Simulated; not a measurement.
# Cu2Na2Te2, PBE: a self-consistent calculation at fixed positions

Program: an electronic-structure code (development build), plane waves with its own PAW datasets. The cell is strained, with displaced atoms. It was generated, and needn't be a real material.

## Input

Lengths are in Å, energies in eV and positions fractional. Keys for the starting density, mixing and convergence are left out.

```yaml
crystal:
  lattice:
    - [4.249206, 0.173018, 0.081589]
    - [0.173018, 4.426595, -0.084202]
    - [0.132442, -0.136683, 7.385415]
  atoms:
    - { symbol: Cu, position: [0.762652, 0.25277, 0.449272] }
    - { symbol: Cu, position: [0.250996, 0.710533, 0.511071] }
    - { symbol: Na, position: [0.225009, 0.23604, 0.156633] }
    - { symbol: Na, position: [0.773209, 0.727177, 0.848518] }
    - { symbol: Te, position: [0.291059, 0.242083, 0.704624] }
    - { symbol: Te, position: [0.734432, 0.719555, 0.273374] }
kpoints:
  mp_grid: { grid: [4, 4, 3], shift: [0.5, 0.5, 0.0] }
magnetization:
  spin_polarized: false
scf:
  occupations: { method: fermi_dirac }
  lower_state_search: "off"
hamiltonian:
  pseudopotentials: { kind: paw }
  xc: pbe
basis:
  ecutwfc: 420
```

## Result

- Free energy: -30185.6672 eV per cell, -5030.9445 eV per atom (its zero depends on the PAW datasets)
- Energy extrapolated to zero smearing: -30185.6671 eV per cell
- Valence electrons: 88
- k-points at the start of the run: 24
- Spin: not polarised

Electrons near each atom are the smooth valence density's integral over a sphere (radii in Å: Cu 1.40, Na 1.40, Te 1.40). The spheres may overlap, only waves up to 11 Å⁻¹ are summed, and the values aren't ionic charges.

| Atom | Electrons |
|---|---|
| Cu 1 | 18.49 |
| Cu 2 | 18.44 |
| Na 3 | 8.28 |
| Na 4 | 8.26 |
| Te 5 | 14.22 |
| Te 6 | 14.28 |

Long-wave Fourier components of the smooth valence density, as the integral over the cell of the density times exp(-iG·r), in electrons:

| h k l | d, Å | Re | Im |
|---|---|---|---|
| 0 0 1 | 7.377 | -31.9 | -4.97 |
| 0 1 0 | 4.413 | -6.55 | -0.78 |
| 1 0 0 | 4.237 | -0.75 | 0.29 |
| 0 1 -1 | 3.856 | 0.11 | 0.33 |
| 1 0 1 | 3.738 | 16.7 | 0.28 |
| 0 1 1 | 3.723 | 7.69 | 2.49 |
| 0 0 2 | 3.689 | 3.20 | 4.60 |
| 1 0 -1 | 3.613 | -14.1 | 4.48 |
| 1 1 0 | 3.188 | -3.18 | -0.28 |
| 1 -1 0 | 2.940 | 2.40 | -0.54 |
| 1 1 1 | 2.927 | -37.6 | -6.62 |
| 1 1 -1 | 2.925 | -24.7 | 0.34 |
| 0 1 -2 | 2.887 | 6.64 | 3.59 |
| 1 0 2 | 2.838 | -26.7 | -1.94 |

This state isn't known to be the ground state.
